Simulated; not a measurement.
# TbSb, a composed functional: a self-consistent calculation at fixed positions

Program: an electronic-structure code (development build), plane waves with its own PAW datasets. The cell is a known structure type with other elements put in, at an estimated volume. It was generated, and needn't be a real material.

## Input

Lengths are in Å, energies in eV and positions fractional. Keys for the starting density, mixing and convergence are left out.

```yaml
crystal:
  lattice:
    - [0.0, 3.118944, 3.118944]
    - [3.118944, 0.0, 3.118944]
    - [3.118944, 3.118944, 0.0]
  atoms:
    - { symbol: Tb, position: [0.5, 0.5, 0.5] }
    - { symbol: Sb, position: [0.0, 0.0, 0.0] }
kpoints:
  mp_grid: { grid: [5, 5, 5], shift: [0.0, 0.0, 0.0] }
magnetization:
  spin_polarized: false
scf:
  occupations: { method: fermi_dirac }
  lower_state_search: "off"
hamiltonian:
  pseudopotentials: { kind: paw }
  xc:
    exchange: { pbe: { weight: 1.0, kappa: 1.101, mu: 0.197 } }
    correlation: pbe
basis:
  ecutwfc: 420
```

## Result

- Free energy: -16387.1087 eV per cell, -8193.5543 eV per atom (its zero depends on the PAW datasets)
- Energy extrapolated to zero smearing: -16386.6904 eV per cell
- Valence electrons: 34
- k-points at the start of the run: 10
- Spin: not polarised

Electrons near each atom are the smooth valence density's integral over a sphere (radii in Å: Tb 1.40, Sb 1.40). The spheres may overlap, only waves up to 11 Å⁻¹ are summed, and the values aren't ionic charges.

| Atom | Electrons |
|---|---|
| Tb 1 | 16.82 |
| Sb 2 | 13.26 |

Long-wave Fourier components of the smooth valence density, as its integral over the cell times exp(-iG·r), in electrons:

| h k l | d, Å | Re | Im |
|---|---|---|---|
| 0 0 1 | 3.601 | -2.89 | 0.00 |
| 0 1 0 | 3.601 | -2.89 | 0.00 |
| 1 0 0 | 3.601 | -2.89 | 0.00 |
| 1 1 1 | 3.601 | -2.89 | 0.00 |
| 0 1 1 | 3.119 | 21.1 | 0.00 |
| 1 0 1 | 3.119 | 21.1 | 0.00 |
| 1 1 0 | 3.119 | 21.1 | 0.00 |
| 0 1 -1 | 2.205 | 15.3 | 0.00 |
| 1 0 -1 | 2.205 | 15.3 | 0.00 |
| 1 1 2 | 2.205 | 15.3 | 0.00 |
| 1 2 1 | 2.205 | 15.3 | 0.00 |
| 1 -1 0 | 2.205 | 15.3 | 0.00 |
| 2 1 1 | 2.205 | 15.3 | 0.00 |
| 1 1 -1 | 1.881 | -1.76 | 0.00 |

This state isn't known to be the ground state.
